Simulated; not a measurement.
# Ga2Ir2Yb, LDA: a self-consistent calculation at fixed positions

Program: an electronic-structure code (development build), plane waves with its own PAW datasets. The cell is a known structure type with other elements put in, then strained and with its atoms displaced. It was generated, and needn't be a real material.

## Input

Lengths are in Å, energies in eV and positions fractional. Keys for the starting density, mixing and convergence are left out.

```yaml
crystal:
  lattice:
    - [-0.055075, 4.076704, 0.094945]
    - [4.368377, -0.055075, -0.05305]
    - [2.218265, 1.900543, -4.955819]
  atoms:
    - { symbol: Ga, position: [0.393285, 0.4096, 0.250352] }
    - { symbol: Ga, position: [0.627152, 0.615868, 0.750521] }
    - { symbol: Ir, position: [0.759112, 0.254557, 0.478691] }
    - { symbol: Ir, position: [0.262545, 0.754212, 0.496276] }
    - { symbol: Yb, position: [0.961566, 0.988932, 0.02192] }
kpoints:
  mp_grid: { grid: [5, 5, 4], shift: [0.5, 0.0, 0.5] }
magnetization:
  spin_polarized: false
scf:
  occupations: { method: fermi_dirac }
  lower_state_search: "off"
hamiltonian:
  pseudopotentials: { kind: paw }
  xc: lda
basis:
  ecutwfc: 420
```

## Result

- Free energy: -44303.8960 eV per cell, -8860.7792 eV per atom (its zero depends on the PAW datasets)
- Energy extrapolated to zero smearing: -44303.8155 eV per cell
- Valence electrons: 84
- k-points at the start of the run: 50
- Spin: not polarised

Electrons near each atom are the smooth valence density's integral over a sphere (radii in Å: Ga 1.40, Ir 1.40, Yb 1.40). The spheres may overlap, only waves up to 11 Å⁻¹ are summed, and the values aren't ionic charges.

| Atom | Electrons |
|---|---|
| Ga 1 | 12.89 |
| Ga 2 | 12.62 |
| Ir 3 | 16.16 |
| Ir 4 | 16.13 |
| Yb 5 | 22.02 |

Long-wave Fourier components of the smooth valence density, as its integral over the cell times exp(-iG·r), in electrons:

| h k l | d, Å | Re | Im |
|---|---|---|---|
| 0 0 1 | 4.972 | -7.48 | -5.01 |
| 0 1 1 | 4.033 | 5.01 | -0.32 |
| 0 1 0 | 3.963 | 2.26 | 2.64 |
| 1 0 0 | 3.830 | 2.64 | 5.46 |
| 1 0 1 | 3.711 | 6.33 | 2.84 |
| 1 -1 0 | 3.017 | 14.4 | 3.94 |
| 1 1 1 | 2.941 | 14.0 | 0.53 |
| 0 1 2 | 2.671 | 30.3 | -4.02 |
| 1 -1 -1 | 2.638 | 30.1 | 2.51 |
| 1 0 -1 | 2.629 | 24.5 | 5.01 |
| 0 1 -1 | 2.611 | 25.7 | 2.21 |
| 1 1 0 | 2.550 | 33.6 | 2.48 |
| 1 -1 1 | 2.524 | 32.3 | 1.16 |
| 1 0 2 | 2.516 | 24.7 | -1.52 |

This state isn't known to be the ground state.
